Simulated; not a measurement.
# Ca2Ni2Ge2H2, r2SCAN0: a self-consistent calculation at fixed positions

Program: an electronic-structure code (development build), plane waves with its own PAW datasets. The cell is strained, with displaced atoms. It was generated, and needn't be a real material.

## Input

Lengths are in Å, energies in eV and positions fractional. Keys for the starting density, mixing and convergence are left out.

```yaml
crystal:
  lattice:
    - [4.002944, -0.021784, 0.052989]
    - [-0.021784, 3.963115, -0.025266]
    - [0.102769, -0.049002, 7.478309]
  atoms:
    - { symbol: Ca, position: [0.302887, 0.275197, 0.156992] }
    - { symbol: Ca, position: [0.687976, 0.801048, 0.869408] }
    - { symbol: Ni, position: [0.770424, 0.272212, 0.508685] }
    - { symbol: Ni, position: [0.247125, 0.70895, 0.50552] }
    - { symbol: Ge, position: [0.26924, 0.210493, 0.658943] }
    - { symbol: Ge, position: [0.723542, 0.788977, 0.361522] }
    - { symbol: H, position: [0.744024, 0.234926, 0.000906] }
    - { symbol: H, position: [0.24529, 0.77226, 0.996822] }
kpoints:
  mp_grid: { grid: [3, 3, 2], shift: [0, 0, 0] }
magnetization:
  spin_polarized: false
scf:
  occupations: { method: fermi_dirac }
hamiltonian:
  pseudopotentials: { kind: paw }
  xc: r2scan0
basis:
  ecutwfc: 500
```

## Result

The hybrid ran on the mesh above. Its free energy and density were then corrected to a 5×5×3 mesh, by adding the change that an r2SCAN run showed between the two meshes.

- Free energy: -23966.5276 eV per cell, -2995.8159 eV per atom (its zero depends on the PAW datasets)
- Valence electrons: 86
- k-points at the start of the run: 10
- Spin: not polarised

Electrons near each atom are the smooth valence density's integral over a sphere (radii in Å: Ca 1.40, Ni 1.38, Ge 1.40, H 0.66). The spheres may overlap, only waves up to 11 Å⁻¹ are summed, and the values aren't ionic charges.

| Atom | Electrons |
|---|---|
| Ca 1 | 8.46 |
| Ca 2 | 8.54 |
| Ni 3 | 18.09 |
| Ni 4 | 18.11 |
| Ge 5 | 13.25 |
| Ge 6 | 13.34 |
| H 7 | 0.71 |
| H 8 | 0.70 |

Long-wave Fourier components of the smooth valence density, as its integral over the cell times exp(-iG·r), in electrons:

| h k l | d, Å | Re | Im |
|---|---|---|---|
| 0 0 1 | 7.476 | -36.9 | 1.64 |
| 1 0 0 | 4.002 | -5.84 | -0.32 |
| 0 1 0 | 3.963 | 0.71 | -0.61 |
| 0 0 2 | 3.738 | 22.2 | -1.28 |
| 1 0 1 | 3.568 | 4.09 | 0.13 |
| 0 1 -1 | 3.520 | -3.31 | -2.38 |
| 1 0 -1 | 3.489 | -10.3 | -0.54 |
| 0 1 1 | 3.483 | 10.8 | 2.19 |
| 1 -1 0 | 2.831 | -1.25 | 5.87 |
| 1 1 0 | 2.801 | -1.28 | 1.80 |
| 1 0 2 | 2.769 | -22.6 | 2.58 |
| 0 1 -2 | 2.736 | 20.9 | 0.61 |
| 0 1 2 | 2.702 | -32.7 | 6.40 |
| 1 0 -2 | 2.696 | 28.9 | 4.70 |

This state isn't known to be the ground state.
